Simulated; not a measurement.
# Tb2Ru2As2O2, PBE +U: a self-consistent calculation at fixed positions

Program: an electronic-structure code (development build), plane waves with its own PAW datasets. The cell matches entry 4329930 of the Crystallography Open Database, at 1.045 times its volume per atom.

## Input

Lengths are in Å, energies in eV and positions fractional. Keys for the starting density, mixing and convergence are left out.

```yaml
crystal:
  lattice:
    - [4.08524776, 0.0, 0.0]
    - [0.0, 4.08524776, 0.0]
    - [0.0, 0.0, 8.19101614]
  atoms:
    - { symbol: Tb, position: [0.25, 0.25, 0.13338], spin: 6.0 }
    - { symbol: Tb, position: [0.75, 0.75, 0.86662], spin: -6.0 }
    - { symbol: Ru, position: [0.75, 0.25, 0.5], spin: 2.0 }
    - { symbol: Ru, position: [0.25, 0.75, 0.5], spin: -2.0 }
    - { symbol: As, position: [0.25, 0.25, 0.6664], spin: 0.0 }
    - { symbol: As, position: [0.75, 0.75, 0.3336], spin: 0.0 }
    - { symbol: O, position: [0.75, 0.25, 0.0], spin: 0.0 }
    - { symbol: O, position: [0.25, 0.75, 0.0], spin: 0.0 }
kpoints:
  mp_grid: { grid: [5, 5, 3], shift: [0.0, 0.0, 0.5] }
magnetization:
  spin_polarized: true
scf:
  occupations: { method: fermi_dirac, width: 0.0873 }
hamiltonian:
  pseudopotentials: { kind: paw }
  xc: pbe
  hubbard:
    projectors: atomic
    sites:
      - { species: Ru, l: d, u_eff: 1.95 }
      - { species: Tb, l: f, u_eff: 2.28 }
basis:
  ecutwfc: 420
```

## Result

- Free energy: -42498.4249 eV per cell, -5312.3031 eV per atom (its zero depends on the PAW datasets)
- Energy extrapolated to zero smearing: -42498.3928 eV per cell
- Valence electrons: 112
- k-points at the start of the run: 18
- Spin: collinear
- Total spin moment of the cell: about 0.0 μB

Electrons near each atom are the smooth valence density's integral over a sphere (radii in Å: Tb 1.40, Ru 1.40, As 1.40, O 0.95). The spheres may overlap, only waves up to 11 Å⁻¹ are summed, and the values aren't ionic charges. The spin moments are the program's own, from other spheres that don't overlap.

| Atom | Electrons | Spin moment, μB |
|---|---|---|
| Tb 1 | 16.72 | 5.87 |
| Tb 2 | 16.72 | -5.87 |
| Ru 3 | 15.37 | 0.00 |
| Ru 4 | 15.37 | 0.00 |
| As 5 | 14.42 | 0.01 |
| As 6 | 14.42 | -0.01 |
| O 7 | 5.70 | 0.00 |
| O 8 | 5.70 | 0.00 |

Long-wave Fourier components of the smooth valence density, as the integral over the cell of the density times exp(-iG·r), in electrons:

| h k l | d, Å | Re | Im |
|---|---|---|---|
| 0 0 1 | 8.191 | -9.01 | 0.00 |
| 0 0 2 | 4.096 | 19.9 | 0.00 |
| 0 1 2 | 2.892 | -39.2 | 0.00 |
| 0 1 -2 | 2.892 | 39.2 | 0.00 |
| 1 0 2 | 2.892 | -39.2 | 0.00 |
| 1 0 -2 | 2.892 | 39.2 | 0.00 |
| 1 1 0 | 2.889 | -14.3 | 0.00 |
| 1 -1 0 | 2.889 | 14.3 | 0.00 |
| 0 0 3 | 2.730 | -7.49 | 0.00 |
| 1 1 1 | 2.724 | -14.0 | 0.00 |
| 1 1 -1 | 2.724 | -14.0 | 0.00 |
| 1 -1 1 | 2.724 | 14.0 | 0.00 |
| 1 -1 -1 | 2.724 | 14.0 | 0.00 |
| 1 1 2 | 2.361 | 32.6 | 0.00 |

This state isn't known to be the ground state. An open f shell has many self-consistent states, and a run often ends in a higher one.
